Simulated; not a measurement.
# PtSe2, BLYP: a self-consistent calculation at fixed positions

Program: an electronic-structure code (development build), plane waves with its own PAW datasets. The cell matches entry 9009117 of the Crystallography Open Database, at 0.970 times its volume per atom.

## Input

Lengths are in Å, energies in eV and positions fractional. Keys for the starting density, mixing and convergence are left out.

```yaml
crystal:
  lattice:
    - [3.68569206, 0.0, 0.0]
    - [-1.84284603, 3.19190434, 0.0]
    - [0.0, 0.0, 5.00992836]
  atoms:
    - { symbol: Pt, position: [0.0, 0.0, 0.0] }
    - { symbol: Se, position: [0.33333, 0.66667, 0.25] }
    - { symbol: Se, position: [0.66667, 0.33333, 0.75] }
kpoints:
  mp_grid: { grid: [6, 6, 4], shift: [0.0, 0.0, 0.5] }
magnetization:
  spin_polarized: false
scf:
  occupations: { method: fermi_dirac }
  lower_state_search: "off"
hamiltonian:
  pseudopotentials: { kind: paw }
  xc: blyp
basis:
  ecutwfc: 420
```

## Result

- Free energy: -23509.9854 eV per cell, -7836.6618 eV per atom (its zero depends on the PAW datasets)
- Energy extrapolated to zero smearing: -23509.9730 eV per cell
- Valence electrons: 50
- k-points at the start of the run: 20
- Spin: not polarised

Electrons near each atom are the smooth valence density's integral over a sphere (radii in Å: Pt 1.40, Se 1.40). The spheres may overlap, only waves up to 11 Å⁻¹ are summed, and the values aren't ionic charges.

| Atom | Electrons |
|---|---|
| Pt 1 | 17.31 |
| Se 2 | 15.19 |
| Se 3 | 15.19 |

Long-wave Fourier components of the smooth valence density, as its integral over the cell times exp(-iG·r), in electrons:

| h k l | d, Å | Re | Im |
|---|---|---|---|
| 0 0 1 | 5.010 | 14.7 | 0.00 |
| 0 1 0 | 3.192 | 0.16 | 0.00 |
| 1 0 0 | 3.192 | 0.16 | 0.00 |
| 1 -1 0 | 3.192 | 0.16 | 0.00 |
| 0 1 1 | 2.692 | 27.2 | 0.00 |
| 0 1 -1 | 2.692 | -7.79 | 0.00 |
| 1 0 1 | 2.692 | -7.79 | 0.00 |
| 1 0 -1 | 2.692 | 27.2 | 0.00 |
| 1 -1 1 | 2.692 | 27.2 | 0.00 |
| 1 -1 -1 | 2.692 | -7.79 | 0.00 |
| 0 0 2 | 2.505 | -10.1 | 0.00 |
| 0 1 2 | 1.971 | 13.8 | 0.00 |
| 0 1 -2 | 1.971 | 13.9 | 0.00 |
| 1 0 2 | 1.971 | 13.9 | 0.00 |

This state isn't known to be the ground state.
